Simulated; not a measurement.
# Pb3Nd, r2SCAN: a self-consistent calculation at fixed positions

Program: an electronic-structure code (development build), plane waves with its own PAW datasets. The cell is a known structure type with other elements put in, then strained and with its atoms displaced. It was generated, and needn't be a real material.

## Input

Lengths are in Å, energies in eV and positions fractional. Keys for the starting density, mixing and convergence are left out.

```yaml
crystal:
  lattice:
    - [4.765354, -0.026425, 0.002222]
    - [-0.026425, 4.804352, -0.005964]
    - [0.002222, -0.005964, 4.793398]
  atoms:
    - { symbol: Pb, position: [0.945695, 0.553319, 0.469521] }
    - { symbol: Pb, position: [0.514275, 0.994085, 0.494175] }
    - { symbol: Pb, position: [0.502987, 0.539234, 0.958809] }
    - { symbol: Nd, position: [0.017827, 0.01991, 0.962497] }
kpoints:
  mp_grid: { grid: [4, 4, 4], shift: [0.0, 0.5, 0.0] }
magnetization:
  spin_polarized: false
scf:
  occupations: { method: fermi_dirac, width: 0.0238 }
  lower_state_search: standard
hamiltonian:
  pseudopotentials: { kind: paw }
  xc: r2scan
basis:
  ecutwfc: 500
```

## Result

- Free energy: -43106.5430 eV per cell, -10776.6358 eV per atom (its zero depends on the PAW datasets)
- Energy extrapolated to zero smearing: -43106.5321 eV per cell
- Valence electrons: 56
- k-points at the start of the run: 32
- Spin: not polarised

Electrons near each atom are the smooth valence density's integral over a sphere (radii in Å: Pb 1.40, Nd 1.40). The spheres may overlap, only waves up to 11 Å⁻¹ are summed, and the values aren't ionic charges.

| Atom | Electrons |
|---|---|
| Pb 1 | 12.15 |
| Pb 2 | 12.15 |
| Pb 3 | 12.14 |
| Nd 4 | 11.56 |

Long-wave Fourier components of the smooth valence density, as the integral over the cell of the density times exp(-iG·r), in electrons:

| h k l | d, Å | Re | Im |
|---|---|---|---|
| 0 1 0 | 4.804 | 0.16 | 5.27 |
| 0 0 1 | 4.793 | -1.10 | 2.65 |
| 1 0 0 | 4.765 | -1.31 | 3.58 |
| 1 -1 0 | 3.402 | 0.70 | -2.26 |
| 0 1 -1 | 3.397 | -1.55 | -2.78 |
| 0 1 1 | 3.389 | -1.10 | -1.05 |
| 1 0 1 | 3.381 | 0.34 | -5.78 |
| 1 0 -1 | 3.378 | -1.10 | -2.55 |
| 1 1 0 | 3.365 | -1.48 | -3.50 |
| 1 -1 1 | 2.777 | 23.1 | 9.28 |
| 1 -1 -1 | 2.771 | 25.4 | 0.55 |
| 1 1 -1 | 2.755 | 24.6 | -7.92 |
| 1 1 1 | 2.752 | 26.1 | 1.21 |
| 0 2 0 | 2.402 | 19.7 | -6.90 |

This state isn't known to be the ground state. Spin polarisation was switched off, and a magnetic state may lie much lower.
